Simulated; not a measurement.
# Cl12Os3, PBE: a self-consistent calculation at fixed positions

Program: an electronic-structure code (development build), plane waves with its own PAW datasets. The cell is a slab in vacuum. It was generated, and needn't be a real material.

## Input

Lengths are in Å, energies in eV and positions fractional. Keys for the starting density, mixing and convergence are left out.

```yaml
crystal:
  lattice:
    - [5.847184, 0.0, 0.0]
    - [-0.350231, 6.82044, 0.0]
    - [0.0, 0.0, 18.981964]
  atoms:
    - { symbol: Cl, position: [0.801761, 0.15215, 0.030595] }
    - { symbol: Cl, position: [0.812295, 0.853281, 0.191987] }
    - { symbol: Cl, position: [0.804047, 0.565544, 0.354504] }
    - { symbol: Cl, position: [0.210667, 0.589173, 0.132244] }
    - { symbol: Cl, position: [0.171499, 0.320047, 0.290613] }
    - { symbol: Cl, position: [0.173621, 0.009741, 0.461443] }
    - { symbol: Os, position: [0.986735, 0.856902, 0.078557] }
    - { symbol: Os, position: [0.961618, 0.570366, 0.25249] }
    - { symbol: Os, position: [0.969057, 0.278694, 0.397594] }
    - { symbol: Cl, position: [0.258872, 0.052539, 0.133355] }
    - { symbol: Cl, position: [0.270229, 0.773804, 0.291352] }
    - { symbol: Cl, position: [0.291615, 0.47449, 0.453519] }
    - { symbol: Cl, position: [0.742703, 0.659053, 0.040102] }
    - { symbol: Cl, position: [0.719078, 0.371655, 0.194976] }
    - { symbol: Cl, position: [0.695925, 0.068519, 0.363173] }
kpoints:
  mp_grid: { grid: [3, 3, 1], shift: [0.5, 0.0, 0.0] }
magnetization:
  spin_polarized: false
scf:
  occupations: { method: fermi_dirac }
  lower_state_search: "off"
hamiltonian:
  pseudopotentials: { kind: paw }
  xc: pbe
basis:
  ecutwfc: 420
```

## Result

- Free energy: -47108.3407 eV per cell, -3140.5560 eV per atom (its zero depends on the PAW datasets)
- Energy extrapolated to zero smearing: -47108.0173 eV per cell
- Valence electrons: 132
- k-points at the start of the run: 5
- Spin: not polarised

Electrons near each atom are the smooth valence density's integral over a sphere (radii in Å: Cl 1.28, Os 1.40). The spheres may overlap, only waves up to 11 Å⁻¹ are summed, and the values aren't ionic charges.

| Atom | Electrons |
|---|---|
| Cl 1 | 6.10 |
| Cl 2 | 6.20 |
| Cl 3 | 6.41 |
| Cl 4 | 6.15 |
| Cl 5 | 6.29 |
| Cl 6 | 6.07 |
| Os 7 | 14.89 |
| Os 8 | 15.09 |
| Os 9 | 14.64 |
| Cl 10 | 6.21 |
| Cl 11 | 6.19 |
| Cl 12 | 6.10 |
| Cl 13 | 6.41 |
| Cl 14 | 6.27 |
| Cl 15 | 6.25 |

Long-wave Fourier components of the smooth valence density, as its integral over the cell times exp(-iG·r), in electrons:

| h k l | d, Å | Re | Im |
|---|---|---|---|
| 0 0 1 | 18.982 | 2.95 | -86.2 |
| 0 0 2 | 9.491 | -4.58 | 0.97 |
| 0 1 0 | 6.820 | -7.67 | 3.99 |
| 0 1 1 | 6.419 | 14.9 | 34.5 |
| 0 1 -1 | 6.419 | 5.60 | 10.3 |
| 0 0 3 | 6.327 | 6.44 | -27.1 |
| 1 0 0 | 5.840 | 46.4 | 6.85 |
| 1 0 1 | 5.581 | 6.70 | -18.7 |
| 1 0 -1 | 5.581 | -2.45 | 43.4 |
| 0 1 2 | 5.539 | 42.2 | -16.5 |
| 0 1 -2 | 5.539 | -4.65 | 4.73 |
| 1 0 2 | 4.973 | -2.74 | -0.24 |
| 1 0 -2 | 4.973 | -1.45 | -1.76 |
| 0 0 4 | 4.745 | -4.35 | -5.11 |

This state isn't known to be the ground state.
